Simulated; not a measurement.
# Au2InGe, a composed functional: a self-consistent calculation at fixed positions

Program: an electronic-structure code (development build), plane waves with its own PAW datasets. The cell is a known structure type with other elements put in, then strained and with its atoms displaced. It was generated, and needn't be a real material.

## Input

Lengths are in Å, energies in eV and positions fractional. Keys for the starting density, mixing and convergence are left out.

```yaml
crystal:
  lattice:
    - [0.020412, 3.336132, 3.330273]
    - [3.346768, 0.005191, 3.345494]
    - [3.348905, 3.353491, 0.003053]
  atoms:
    - { symbol: Au, position: [0.245398, 0.275726, 0.226273] }
    - { symbol: Au, position: [0.750304, 0.800658, 0.805434] }
    - { symbol: In, position: [0.048499, 0.048119, 0.968935] }
    - { symbol: Ge, position: [0.508259, 0.545902, 0.470038] }
kpoints:
  mp_grid: { grid: [5, 5, 5], shift: [0.0, 0.5, 0.0] }
magnetization:
  spin_polarized: false
scf:
  occupations: { method: fermi_dirac }
  lower_state_search: "off"
hamiltonian:
  pseudopotentials: { kind: paw }
  xc: { exchange: r2scan, correlation: pbesol }
basis:
  ecutwfc: 500
```

## Result

- Free energy: -36283.0309 eV per cell, -9070.7577 eV per atom (its zero depends on the PAW datasets)
- Energy extrapolated to zero smearing: -36282.9922 eV per cell
- Valence electrons: 65
- k-points at the start of the run: 63
- Spin: not polarised

Electrons near each atom are the smooth valence density's integral over a sphere (radii in Å: Au 1.40, In 1.40, Ge 1.40). The spheres may overlap, only waves up to 11 Å⁻¹ are summed, and the values aren't ionic charges.

| Atom | Electrons |
|---|---|
| Au 1 | 17.94 |
| Au 2 | 17.96 |
| In 3 | 11.55 |
| Ge 4 | 12.81 |

Long-wave Fourier components of the smooth valence density, as its integral over the cell times exp(-iG·r), in electrons:

| h k l | d, Å | Re | Im |
|---|---|---|---|
| 1 1 1 | 3.866 | -11.4 | 1.05 |
| 0 0 1 | 3.861 | 5.08 | -0.96 |
| 0 1 0 | 3.858 | 0.34 | -0.14 |
| 1 0 0 | 3.835 | -1.81 | -2.15 |
| 1 0 1 | 3.342 | -6.35 | 2.61 |
| 0 1 1 | 3.337 | -4.53 | 6.19 |
| 1 1 0 | 3.336 | -8.47 | -2.40 |
| 1 1 2 | 2.370 | 27.8 | -7.25 |
| 1 2 1 | 2.366 | 25.9 | -16.3 |
| 0 1 -1 | 2.365 | 30.3 | -9.08 |
| 2 1 1 | 2.357 | 28.6 | -10.7 |
| 1 -1 0 | 2.354 | 31.3 | 6.44 |
| 1 0 -1 | 2.353 | 30.6 | -2.74 |
| 1 0 2 | 2.020 | -9.09 | -0.61 |

This state isn't known to be the ground state.
